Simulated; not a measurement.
# SSeNiRh2, r2SCAN0: a self-consistent calculation at fixed positions

Program: an electronic-structure code (development build), plane waves with its own PAW datasets. The cell is a crystal's, with a point defect. It was generated, and needn't be a real material.

## Input

Lengths are in Å, energies in eV and positions fractional. Keys for the starting density, mixing and convergence are left out.

```yaml
crystal:
  lattice:
    - [0.023562, 3.649201, 0.00711]
    - [3.677005, 0.023562, -0.058912]
    - [1.951903, 1.824118, -6.419425]
  atoms:
    - { symbol: S, position: [0.355457, 0.354991, 0.276914] }
    - { symbol: Se, position: [0.65978, 0.633434, 0.717074] }
    - { symbol: Ni, position: [0.99569, 0.006221, 0.000183] }
    - { symbol: Rh, position: [0.753382, 0.248108, 0.489721] }
    - { symbol: Rh, position: [0.247792, 0.758319, 0.496782] }
kpoints:
  mp_grid: { grid: [3, 3, 2], shift: [0, 0, 0] }
magnetization:
  spin_polarized: false
scf:
  occupations: { method: gaussian, width: 0.174 }
hamiltonian:
  pseudopotentials: { kind: paw }
  xc: r2scan0
basis:
  ecutwfc: 500
```

## Result

The hybrid ran on the mesh above. Its free energy and density were then corrected to a 5×5×3 mesh, by adding the change that an r2SCAN run showed between the two meshes.

- Free energy: -25050.2376 eV per cell, -5010.0475 eV per atom (its zero depends on the PAW datasets)
- Valence electrons: 74
- k-points at the start of the run: 10
- Spin: not polarised

Electrons near each atom are the smooth valence density's integral over a sphere (radii in Å: S 1.32, Se 1.40, Ni 1.38, Rh 1.40). The spheres may overlap, only waves up to 11 Å⁻¹ are summed, and the values aren't ionic charges.

| Atom | Electrons |
|---|---|
| S 1 | 5.68 |
| Se 2 | 15.59 |
| Ni 3 | 16.99 |
| Rh 4 | 16.95 |
| Rh 5 | 16.99 |

Long-wave Fourier components of the smooth valence density, as its integral over the cell times exp(-iG·r), in electrons:

| h k l | d, Å | Re | Im |
|---|---|---|---|
| 0 0 1 | 6.391 | -17.3 | 7.95 |
| 0 1 1 | 3.563 | 4.09 | -7.85 |
| 1 0 0 | 3.513 | 6.72 | 7.85 |
| 1 0 1 | 3.505 | 4.08 | -5.51 |
| 0 1 0 | 3.503 | 5.53 | 5.68 |
| 0 0 2 | 3.196 | 23.6 | -1.75 |
| 0 1 2 | 2.828 | 26.2 | -3.49 |
| 1 0 -1 | 2.777 | 23.9 | 2.98 |
| 1 0 2 | 2.766 | 22.9 | -4.21 |
| 0 1 -1 | 2.740 | 23.6 | 3.58 |
| 1 1 1 | 2.606 | 5.71 | -1.00 |
| 1 -1 0 | 2.573 | 5.60 | -1.08 |
| 1 1 2 | 2.430 | 28.2 | 8.48 |
| 1 -1 -1 | 2.408 | 25.8 | -6.64 |

This state isn't known to be the ground state.
